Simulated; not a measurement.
# Hg2I4, a composed functional: a self-consistent calculation at fixed positions

Program: an electronic-structure code (development build), plane waves with its own PAW datasets. The cell is strained, with displaced atoms. It was generated, and needn't be a real material.

## Input

Lengths are in Å, energies in eV and positions fractional. Keys for the starting density, mixing and convergence are left out.

```yaml
crystal:
  lattice:
    - [2.389897, 3.70493, -0.002413]
    - [2.350908, -3.680018, -0.058029]
    - [0.178032, -0.104674, -13.957148]
  atoms:
    - { symbol: Hg, position: [0.672923, 0.359612, 0.003455] }
    - { symbol: Hg, position: [0.336591, 0.665846, 0.499419] }
    - { symbol: I, position: [0.886121, 0.060497, 0.150011] }
    - { symbol: I, position: [0.122468, 0.894134, 0.644772] }
    - { symbol: I, position: [0.429006, 0.595919, 0.872011] }
    - { symbol: I, position: [0.592831, 0.424934, 0.36119] }
kpoints:
  mp_grid: { grid: [3, 3, 1], shift: [0, 0, 0] }
magnetization:
  spin_polarized: false
scf:
  occupations: { method: fermi_dirac, width: 0.0261 }
hamiltonian:
  pseudopotentials: { kind: paw }
  xc:
    exchange: pbe
    correlation: pbe
    exx: { coeff: 0.358, omega: 0.261 }
basis:
  ecutwfc: 420
```

## Result

The hybrid ran on the mesh above. Its free energy and density were then corrected to a 5×5×2 mesh, by adding the change that a PBE run showed between the two meshes.

- Free energy: -57716.6012 eV per cell, -9619.4335 eV per atom (its zero depends on the PAW datasets)
- Valence electrons: 108
- k-points at the start of the run: 5
- Spin: not polarised

Electrons near each atom are the smooth valence density's integral over a sphere (radii in Å: Hg 1.40, I 1.40). The spheres may overlap, only waves up to 11 Å⁻¹ are summed, and the values aren't ionic charges.

| Atom | Electrons |
|---|---|
| Hg 1 | 18.52 |
| Hg 2 | 18.49 |
| I 3 | 15.06 |
| I 4 | 15.09 |
| I 5 | 15.13 |
| I 6 | 15.07 |

Long-wave Fourier components of the smooth valence density, as the integral over the cell of the density times exp(-iG·r), in electrons:

| h k l | d, Å | Re | Im |
|---|---|---|---|
| 0 0 1 | 13.953 | 0.40 | -1.58 |
| 0 0 2 | 6.976 | 24.4 | 0.27 |
| 0 0 3 | 4.651 | 1.11 | 2.21 |
| 1 0 0 | 4.008 | -18.1 | 1.43 |
| 0 1 0 | 3.969 | -17.1 | 5.77 |
| 1 0 1 | 3.866 | 21.9 | 27.1 |
| 0 1 1 | 3.848 | -20.0 | -23.3 |
| 1 0 -1 | 3.839 | -22.3 | 28.0 |
| 0 1 -1 | 3.788 | 17.5 | -22.5 |
| 1 -1 0 | 3.692 | 6.32 | -1.84 |
| 1 -1 -1 | 3.583 | 1.48 | 4.32 |
| 1 -1 1 | 3.556 | 6.05 | -1.94 |
| 1 0 2 | 3.496 | -17.5 | -36.3 |
| 0 1 2 | 3.495 | -18.3 | -36.2 |

This state isn't known to be the ground state.
